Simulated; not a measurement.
# Cr, r2SCAN: a self-consistent calculation at fixed positions

Program: an electronic-structure code (development build), plane waves with its own PAW datasets. The system is an isolated atom, molecule or cluster in a periodic box.

## Input

Lengths are in Å, energies in eV and positions fractional. Keys for the starting density, mixing and convergence are left out.

```yaml
crystal:
  lattice:
    - [7.557521, 0.0, 0.0]
    - [0.0, 7.557521, 0.0]
    - [0.0, 0.0, 7.557521]
  atoms:
    - { symbol: Cr, position: [0.5, 0.5, 0.5], spin: 6.0 }
kpoints:
  mp_grid: { grid: [1, 1, 1], shift: [0.0, 0.0, 0.0] }
magnetization:
  spin_polarized: true
scf:
  occupations: { method: fermi_dirac, width: 0.0439 }
hamiltonian:
  pseudopotentials: { kind: paw }
  xc: r2scan
basis:
  ecutwfc: 500
```

## Result

- Free energy: -3379.3071 eV per cell, -3379.3071 eV per atom (its zero depends on the PAW datasets)
- Energy extrapolated to zero smearing: -3379.3071 eV per cell
- Valence electrons: 14
- k-points at the start of the run: 1
- Spin: collinear
- Total spin moment of the cell: about 6.0 μB

Electrons near each atom are the smooth valence density's integral over a sphere (radii in Å: Cr 1.40). The spheres may overlap, only waves up to 11 Å⁻¹ are summed, and the values aren't ionic charges. The spin moments are the program's own, from other spheres that don't overlap.

| Atom | Electrons | Spin moment, μB |
|---|---|---|
| Cr 1 | 12.79 | 5.95 |

Long-wave Fourier components of the smooth valence density, as its integral over the cell times exp(-iG·r), in electrons:

| h k l | d, Å | Re | Im |
|---|---|---|---|
| 0 0 1 | 7.558 | -12.9 | 0.00 |
| 0 1 0 | 7.558 | -12.9 | 0.00 |
| 1 0 0 | 7.558 | -12.9 | 0.00 |
| 0 1 1 | 5.344 | 12.1 | 0.00 |
| 0 1 -1 | 5.344 | 12.1 | 0.00 |
| 1 0 1 | 5.344 | 12.1 | 0.00 |
| 1 0 -1 | 5.344 | 12.1 | 0.00 |
| 1 1 0 | 5.344 | 12.1 | 0.00 |
| 1 -1 0 | 5.344 | 12.1 | 0.00 |
| 1 1 1 | 4.363 | -11.4 | 0.00 |
| 1 1 -1 | 4.363 | -11.4 | 0.00 |
| 1 -1 1 | 4.363 | -11.4 | 0.00 |
| 1 -1 -1 | 4.363 | -11.4 | 0.00 |
| 0 0 2 | 3.779 | 10.8 | 0.00 |

This state isn't known to be the ground state.
